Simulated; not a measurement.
# Bi2O4BrHo, PBE: a self-consistent calculation at fixed positions

Program: an electronic-structure code (development build), plane waves with its own PAW datasets. The cell is a known structure type with other elements put in, then strained and with its atoms displaced. It was generated, and needn't be a real material.

## Input

Lengths are in Å, energies in eV and positions fractional. Keys for the starting density, mixing and convergence are left out.

```yaml
crystal:
  lattice:
    - [3.759468, 0.054748, -0.126608]
    - [0.054748, 3.737748, 0.041547]
    - [-0.299872, 0.098404, 9.084355]
  atoms:
    - { symbol: Bi, position: [0.478222, 0.486114, 0.723306] }
    - { symbol: Bi, position: [0.491424, 0.54585, 0.281809] }
    - { symbol: O, position: [0.495646, 0.011149, 0.838071] }
    - { symbol: O, position: [0.01076, 0.447016, 0.848437] }
    - { symbol: O, position: [0.484238, 0.946961, 0.143096] }
    - { symbol: O, position: [0.979723, 0.514165, 0.144607] }
    - { symbol: Br, position: [0.004756, 0.976239, 0.484412] }
    - { symbol: Ho, position: [0.000117, 0.926215, 0.009017] }
kpoints:
  mp_grid: { grid: [5, 5, 2], shift: [0.0, 0.5, 0.5] }
magnetization:
  spin_polarized: false
scf:
  occupations: { method: fermi_dirac }
  lower_state_search: "off"
hamiltonian:
  pseudopotentials: { kind: paw }
  xc: pbe
basis:
  ecutwfc: 420
```

## Result

- Free energy: -41165.3040 eV per cell, -5145.6630 eV per atom (its zero depends on the PAW datasets)
- Energy extrapolated to zero smearing: -41164.9779 eV per cell
- Valence electrons: 82
- k-points at the start of the run: 25
- Spin: not polarised

Electrons near each atom are the smooth valence density's integral over a sphere (radii in Å: Bi 1.40, O 0.95, Br 1.40, Ho 1.40). The spheres may overlap, only waves up to 11 Å⁻¹ are summed, and the values aren't ionic charges.

| Atom | Electrons |
|---|---|
| Bi 1 | 12.94 |
| Bi 2 | 12.96 |
| O 3 | 5.75 |
| O 4 | 5.71 |
| O 5 | 5.83 |
| O 6 | 5.78 |
| Br 7 | 6.13 |
| Ho 8 | 19.34 |

Long-wave Fourier components of the smooth valence density, as its integral over the cell times exp(-iG·r), in electrons:

| h k l | d, Å | Re | Im |
|---|---|---|---|
| 0 0 1 | 9.067 | 22.1 | -1.07 |
| 0 0 2 | 4.534 | -5.46 | -0.87 |
| 1 0 0 | 3.752 | 0.47 | -2.28 |
| 0 1 0 | 3.736 | -0.83 | 9.44 |
| 1 0 -1 | 3.552 | 13.7 | 1.64 |
| 0 1 1 | 3.483 | 19.7 | 5.02 |
| 0 1 -1 | 3.426 | 6.00 | 6.69 |
| 1 0 1 | 3.388 | 15.9 | -1.15 |
| 0 0 3 | 3.022 | 1.81 | -5.71 |
| 1 0 -2 | 2.991 | 30.9 | 2.55 |
| 0 1 2 | 2.917 | 30.9 | 4.24 |
| 0 1 -2 | 2.850 | 24.2 | 5.99 |
| 1 0 2 | 2.800 | 29.5 | 0.18 |
| 1 1 0 | 2.688 | 10.8 | 2.98 |

This state isn't known to be the ground state.
